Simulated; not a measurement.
# Cl9Mn3Cs3, r2SCAN: a self-consistent calculation at fixed positions

Program: an electronic-structure code (development build), plane waves with its own PAW datasets. The cell is strained, with displaced atoms. It was generated, and needn't be a real material.

## Input

Lengths are in Å, energies in eV and positions fractional. Keys for the starting density, mixing and convergence are left out.

```yaml
crystal:
  lattice:
    - [3.777552, 6.532076, -0.108113]
    - [-3.387751, 6.307024, -0.023687]
    - [-0.236017, -4.375314, 9.109505]
  atoms:
    - { symbol: Cl, position: [0.021579, 0.980691, 0.508575] }
    - { symbol: Cl, position: [0.511981, 0.002908, 0.496921] }
    - { symbol: Cl, position: [0.014285, 0.481108, 0.502035] }
    - { symbol: Cl, position: [0.200131, 0.213273, 0.158154] }
    - { symbol: Cl, position: [0.773361, 0.224114, 0.178936] }
    - { symbol: Cl, position: [0.208699, 0.765686, 0.196443] }
    - { symbol: Mn, position: [0.143551, 0.0889, 0.343131] }
    - { symbol: Mn, position: [0.028195, 0.972806, 0.988191] }
    - { symbol: Cs, position: [0.66522, 0.74239, 0.155414] }
    - { symbol: Cl, position: [0.786437, 0.792807, 0.824894] }
    - { symbol: Cl, position: [0.242027, 0.786893, 0.811425] }
    - { symbol: Cl, position: [0.763931, 0.253354, 0.817155] }
    - { symbol: Cs, position: [0.500302, 0.459065, 0.461015] }
    - { symbol: Mn, position: [0.936158, 0.848351, 0.686146] }
    - { symbol: Cs, position: [0.320688, 0.242524, 0.86064] }
kpoints:
  mp_grid: { grid: [3, 3, 2], shift: [0.0, 0.0, 0.0] }
magnetization:
  spin_polarized: false
scf:
  occupations: { method: fermi_dirac, width: 0.0344 }
  lower_state_search: "off"
hamiltonian:
  pseudopotentials: { kind: paw }
  xc: r2scan
basis:
  ecutwfc: 500
```

## Result

- Free energy: -38538.8280 eV per cell, -2569.2552 eV per atom (its zero depends on the PAW datasets)
- Energy extrapolated to zero smearing: -38538.7991 eV per cell
- Valence electrons: 135
- k-points at the start of the run: 10
- Spin: not polarised

Electrons near each atom are the smooth valence density's integral over a sphere (radii in Å: Cl 1.28, Mn 1.40, Cs 1.40). The spheres may overlap, only waves up to 11 Å⁻¹ are summed, and the values aren't ionic charges.

| Atom | Electrons |
|---|---|
| Cl 1 | 6.20 |
| Cl 2 | 6.23 |
| Cl 3 | 6.23 |
| Cl 4 | 6.24 |
| Cl 5 | 6.23 |
| Cl 6 | 6.33 |
| Mn 7 | 14.30 |
| Mn 8 | 14.15 |
| Cs 9 | 6.68 |
| Cl 10 | 6.25 |
| Cl 11 | 6.43 |
| Cl 12 | 6.20 |
| Cs 13 | 6.68 |
| Mn 14 | 14.50 |
| Cs 15 | 6.68 |

Long-wave Fourier components of the smooth valence density, as its integral over the cell times exp(-iG·r), in electrons:

| h k l | d, Å | Re | Im |
|---|---|---|---|
| 0 0 1 | 9.062 | -0.53 | 0.54 |
| 1 1 -1 | 6.266 | 38.7 | -1.52 |
| 1 0 0 | 6.203 | 33.6 | -8.50 |
| 0 1 0 | 5.955 | 37.6 | 4.01 |
| 1 0 -1 | 5.871 | 17.4 | -4.21 |
| 1 1 0 | 5.754 | 19.8 | -0.35 |
| 0 1 -1 | 5.537 | 21.9 | 0.91 |
| 1 1 -2 | 4.710 | -9.88 | -4.48 |
| 1 0 1 | 4.597 | -10.6 | 7.71 |
| 0 1 1 | 4.558 | -9.58 | 1.99 |
| 0 0 2 | 4.531 | -3.46 | 6.37 |
| 1 0 -2 | 4.211 | -13.2 | 0.29 |
| 1 1 1 | 4.107 | -17.3 | 0.55 |
| 0 1 -2 | 4.036 | -12.6 | -10.1 |

This state isn't known to be the ground state.
